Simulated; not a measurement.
# Rb2Sb2Sn2, PBE: a self-consistent calculation at fixed positions

Program: an electronic-structure code (development build), plane waves with its own PAW datasets. The cell is a known structure type with other elements put in, then strained and with its atoms displaced. It was generated, and needn't be a real material.

## Input

Lengths are in Å, energies in eV and positions fractional. Keys for the starting density, mixing and convergence are left out.

```yaml
crystal:
  lattice:
    - [4.309256, -0.018434, -0.010287]
    - [-2.170592, 3.749295, 0.023647]
    - [-0.032204, 0.066884, 13.593744]
  atoms:
    - { symbol: Rb, position: [0.303885, 0.7656, 0.014123] }
    - { symbol: Rb, position: [0.694224, 0.27164, 0.492862] }
    - { symbol: Sb, position: [0.306194, 0.696123, 0.669588] }
    - { symbol: Sb, position: [0.683043, 0.402621, 0.178667] }
    - { symbol: Sn, position: [0.028507, 0.978101, 0.28694] }
    - { symbol: Sn, position: [0.96392, 0.037028, 0.774883] }
kpoints:
  mp_grid: { grid: [5, 5, 2], shift: [0.5, 0.0, 0.0] }
magnetization:
  spin_polarized: false
scf:
  occupations: { method: fermi_dirac }
  lower_state_search: "off"
hamiltonian:
  pseudopotentials: { kind: paw }
  xc: pbe
basis:
  ecutwfc: 420
```

## Result

- Free energy: -31553.1981 eV per cell, -5258.8664 eV per atom (its zero depends on the PAW datasets)
- Energy extrapolated to zero smearing: -31553.1939 eV per cell
- Valence electrons: 76
- k-points at the start of the run: 26
- Spin: not polarised

Electrons near each atom are the smooth valence density's integral over a sphere (radii in Å: Rb 1.40, Sb 1.40, Sn 1.40). The spheres may overlap, only waves up to 11 Å⁻¹ are summed, and the values aren't ionic charges.

| Atom | Electrons |
|---|---|
| Rb 1 | 7.49 |
| Rb 2 | 7.50 |
| Sb 3 | 13.20 |
| Sb 4 | 13.24 |
| Sn 5 | 12.27 |
| Sn 6 | 12.22 |

Long-wave Fourier components of the smooth valence density, as its integral over the cell times exp(-iG·r), in electrons:

| h k l | d, Å | Re | Im |
|---|---|---|---|
| 0 0 1 | 13.593 | -1.78 | -1.30 |
| 0 0 2 | 6.797 | -23.5 | -13.0 |
| 0 0 3 | 4.531 | 2.08 | -1.78 |
| 1 -1 0 | 3.748 | -2.05 | -3.52 |
| 0 1 0 | 3.740 | 6.70 | 2.95 |
| 1 0 0 | 3.720 | 7.43 | 0.17 |
| 1 -1 -1 | 3.621 | 23.6 | 2.27 |
| 0 1 1 | 3.615 | -11.8 | 6.79 |
| 1 -1 1 | 3.604 | -19.9 | -7.47 |
| 0 1 -1 | 3.597 | 8.67 | -2.35 |
| 1 0 1 | 3.589 | 12.2 | 0.86 |
| 1 0 -1 | 3.587 | -13.6 | -1.04 |
| 0 0 4 | 3.398 | 15.1 | 4.96 |
| 1 -1 -2 | 3.294 | -16.7 | -14.2 |

This state isn't known to be the ground state.
